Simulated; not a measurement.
# Bi2CO5, a composed functional: a self-consistent calculation at fixed positions

Program: an electronic-structure code (development build), plane waves with its own PAW datasets. The cell is strained, with displaced atoms. It was generated, and needn't be a real material.

## Input

Lengths are in Å, energies in eV and positions fractional. Keys for the starting density, mixing and convergence are left out.

```yaml
crystal:
  lattice:
    - [0.027298, 3.876469, 0.008422]
    - [3.914655, 0.027319, 0.012354]
    - [1.949122, 1.936984, -6.887151]
  atoms:
    - { symbol: Bi, position: [0.985226, 0.995615, 0.983013] }
    - { symbol: Bi, position: [0.699368, 0.721182, 0.611943] }
    - { symbol: C, position: [0.30576, 0.344078, 0.323306] }
    - { symbol: O, position: [0.624232, 0.114145, 0.801073] }
    - { symbol: O, position: [0.086512, 0.621168, 0.788005] }
    - { symbol: O, position: [0.556667, 0.273048, 0.403747] }
    - { symbol: O, position: [0.982335, 0.320177, 0.401265] }
    - { symbol: O, position: [0.444666, 0.455914, 0.119264] }
kpoints:
  mp_grid: { grid: [5, 5, 3], shift: [0.5, 0.5, 0.0] }
magnetization:
  spin_polarized: false
scf:
  occupations: { method: fermi_dirac }
  lower_state_search: "off"
hamiltonian:
  pseudopotentials: { kind: paw }
  xc: { exchange: r2scan, correlation: pbe }
basis:
  ecutwfc: 500
```

## Result

- Free energy: -27907.0332 eV per cell, -3488.3791 eV per atom (its zero depends on the PAW datasets)
- Energy extrapolated to zero smearing: -27907.0237 eV per cell
- Valence electrons: 64
- k-points at the start of the run: 38
- Spin: not polarised

Electrons near each atom are the smooth valence density's integral over a sphere (radii in Å: Bi 1.40, C 1.06, O 0.95). The spheres may overlap, only waves up to 11 Å⁻¹ are summed, and the values aren't ionic charges.

| Atom | Electrons |
|---|---|
| Bi 1 | 12.54 |
| Bi 2 | 12.60 |
| C 3 | 5.93 |
| O 4 | 5.73 |
| O 5 | 5.71 |
| O 6 | 6.13 |
| O 7 | 6.17 |
| O 8 | 5.80 |

Long-wave Fourier components of the smooth valence density, as the integral over the cell of the density times exp(-iG·r), in electrons:

| h k l | d, Å | Re | Im |
|---|---|---|---|
| 0 0 1 | 6.897 | -0.53 | 7.13 |
| 0 1 0 | 3.772 | -1.23 | -3.28 |
| 0 1 1 | 3.760 | -4.13 | 6.83 |
| 1 0 0 | 3.736 | 1.84 | 9.08 |
| 1 0 1 | 3.728 | -0.41 | -4.01 |
| 0 0 2 | 3.449 | 4.26 | 4.26 |
| 0 1 -1 | 2.990 | 21.0 | -4.43 |
| 0 1 2 | 2.971 | 22.9 | 3.64 |
| 1 0 -1 | 2.970 | 13.6 | -9.62 |
| 1 0 2 | 2.958 | 10.5 | 10.8 |
| 1 1 1 | 2.774 | 11.0 | 0.74 |
| 1 -1 0 | 2.735 | 8.59 | 0.96 |
| 1 1 0 | 2.580 | 2.19 | 9.06 |
| 1 1 2 | 2.567 | 1.61 | -4.29 |

This state isn't known to be the ground state.
